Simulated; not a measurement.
# As4Si2, PBE: a self-consistent calculation at fixed positions

Program: an electronic-structure code (development build), plane waves with its own PAW datasets. The cell is a known structure type with other elements put in, then strained and with its atoms displaced. It was generated, and needn't be a real material.

## Input

Lengths are in Å, energies in eV and positions fractional. Keys for the starting density, mixing and convergence are left out.

```yaml
crystal:
  lattice:
    - [0.044599, 4.516024, 0.089758]
    - [4.412027, 0.044599, 0.017457]
    - [2.198775, 2.12844, -7.574991]
  atoms:
    - { symbol: As, position: [0.515313, 0.992401, 0.997727] }
    - { symbol: As, position: [0.006179, 0.516113, 0.993864] }
    - { symbol: As, position: [0.324, 0.316998, 0.351742] }
    - { symbol: As, position: [0.667905, 0.670484, 0.655078] }
    - { symbol: Si, position: [0.123362, 0.138595, 0.734582] }
    - { symbol: Si, position: [0.879071, 0.858917, 0.272083] }
kpoints:
  mp_grid: { grid: [4, 4, 3], shift: [0.0, 0.5, 0.5] }
magnetization:
  spin_polarized: false
scf:
  occupations: { method: fermi_dirac, width: 0.0867 }
  lower_state_search: "off"
hamiltonian:
  pseudopotentials: { kind: paw }
  xc: pbe
basis:
  ecutwfc: 420
```

## Result

- Free energy: -20690.9723 eV per cell, -3448.4954 eV per atom (its zero depends on the PAW datasets)
- Energy extrapolated to zero smearing: -20690.9110 eV per cell
- Valence electrons: 68
- k-points at the start of the run: 24
- Spin: not polarised

Electrons near each atom are the smooth valence density's integral over a sphere (radii in Å: As 1.40, Si 1.40). The spheres may overlap, only waves up to 11 Å⁻¹ are summed, and the values aren't ionic charges.

| Atom | Electrons |
|---|---|
| As 1 | 13.58 |
| As 2 | 13.60 |
| As 3 | 13.54 |
| As 4 | 13.54 |
| Si 5 | 2.73 |
| Si 6 | 2.70 |

Long-wave Fourier components of the smooth valence density, as its integral over the cell times exp(-iG·r), in electrons:

| h k l | d, Å | Re | Im |
|---|---|---|---|
| 0 0 1 | 7.624 | 10.9 | 1.09 |
| 1 0 0 | 4.375 | -8.33 | 0.38 |
| 1 0 1 | 4.281 | -8.21 | 0.87 |
| 0 1 0 | 4.246 | -8.01 | 1.37 |
| 0 1 1 | 4.229 | -8.54 | 1.25 |
| 0 0 2 | 3.812 | 12.0 | 1.67 |
| 1 0 -1 | 3.443 | 19.4 | 1.34 |
| 0 1 -1 | 3.344 | 18.9 | 3.06 |
| 0 1 2 | 3.320 | 19.0 | 1.06 |
| 1 0 2 | 3.310 | 18.8 | 0.87 |
| 1 1 1 | 3.186 | 2.30 | 2.25 |
| 1 -1 0 | 3.124 | 2.25 | 0.51 |
| 1 1 0 | 2.975 | -31.2 | 1.11 |
| 1 -1 -1 | 2.913 | -30.2 | 1.22 |

This state isn't known to be the ground state.
